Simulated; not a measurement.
# NS2Cl6Sb, PBE: a self-consistent calculation at fixed positions

Program: an electronic-structure code (development build), plane waves with its own PAW datasets. The cell matches entry 4344270 of the Crystallography Open Database, at 0.971 times its volume per atom.

## Input

Lengths are in Å, energies in eV and positions fractional. Keys for the starting density, mixing and convergence are left out.

```yaml
crystal:
  lattice:
    - [0.0, 0.0, 7.000177]
    - [4.603582, -3.948615, 3.500089]
    - [4.603582, 3.948615, -3.500089]
  atoms:
    - { symbol: "N", position: [0.0, 0.5, 0.5] }
    - { symbol: S, position: [0.1834, 0.3166, 0.6834] }
    - { symbol: S, position: [0.8166, 0.6834, 0.3166] }
    - { symbol: Cl, position: [0.2947, 0.7053, 0.2947] }
    - { symbol: Cl, position: [0.7053, 0.2947, 0.7053] }
    - { symbol: Sb, position: [0.0, 0.0, 0.0] }
    - { symbol: Cl, position: [0.2389, 0.1778, 0.1778] }
    - { symbol: Cl, position: [0.2389, 0.8222, 0.8222] }
    - { symbol: Cl, position: [0.7611, 0.1778, 0.1778] }
    - { symbol: Cl, position: [0.7611, 0.8222, 0.8222] }
kpoints:
  mp_grid: { grid: [4, 3, 3], shift: [0.0, 0.0, 0.0] }
magnetization:
  spin_polarized: false
scf:
  occupations: { method: fermi_dirac }
  lower_state_search: "off"
hamiltonian:
  pseudopotentials: { kind: paw }
  xc: pbe
basis:
  ecutwfc: 420
```

## Result

- Free energy: -15152.3158 eV per cell, -1515.2316 eV per atom (its zero depends on the PAW datasets)
- Energy extrapolated to zero smearing: -15152.3158 eV per cell
- Valence electrons: 74
- k-points at the start of the run: 14
- Spin: not polarised

Electrons near each atom are the smooth valence density's integral over a sphere (radii in Å: N 1.02, S 1.32, Cl 1.28, Sb 1.40). The spheres may overlap, only waves up to 11 Å⁻¹ are summed, and the values aren't ionic charges.

| Atom | Electrons |
|---|---|
| N 1 | 5.60 |
| S 2 | 6.01 |
| S 3 | 6.01 |
| Cl 4 | 6.25 |
| Cl 5 | 6.25 |
| Sb 6 | 13.42 |
| Cl 7 | 6.24 |
| Cl 8 | 6.24 |
| Cl 9 | 6.24 |
| Cl 10 | 6.24 |

Long-wave Fourier components of the smooth valence density, as its integral over the cell times exp(-iG·r), in electrons:

| h k l | d, Å | Re | Im |
|---|---|---|---|
| 0 1 0 | 5.994 | 11.4 | 0.00 |
| 0 0 1 | 5.994 | 11.4 | 0.00 |
| 1 0 -1 | 5.572 | 11.1 | 0.00 |
| 1 1 0 | 5.572 | 11.1 | 0.00 |
| 1 1 -1 | 5.238 | 18.3 | 0.00 |
| 1 0 0 | 5.238 | 18.3 | 0.00 |
| 0 1 1 | 4.604 | 20.9 | 0.00 |
| 0 1 -1 | 3.949 | 20.2 | 0.00 |
| 2 1 -1 | 3.500 | 11.0 | 0.00 |
| 1 2 0 | 3.458 | 12.7 | 0.00 |
| 1 0 -2 | 3.458 | 12.7 | 0.00 |
| 1 1 1 | 3.458 | 12.7 | 0.00 |
| 1 -1 -1 | 3.458 | 12.7 | 0.00 |
| 1 1 -2 | 3.222 | 3.21 | 0.00 |

This state isn't known to be the ground state.
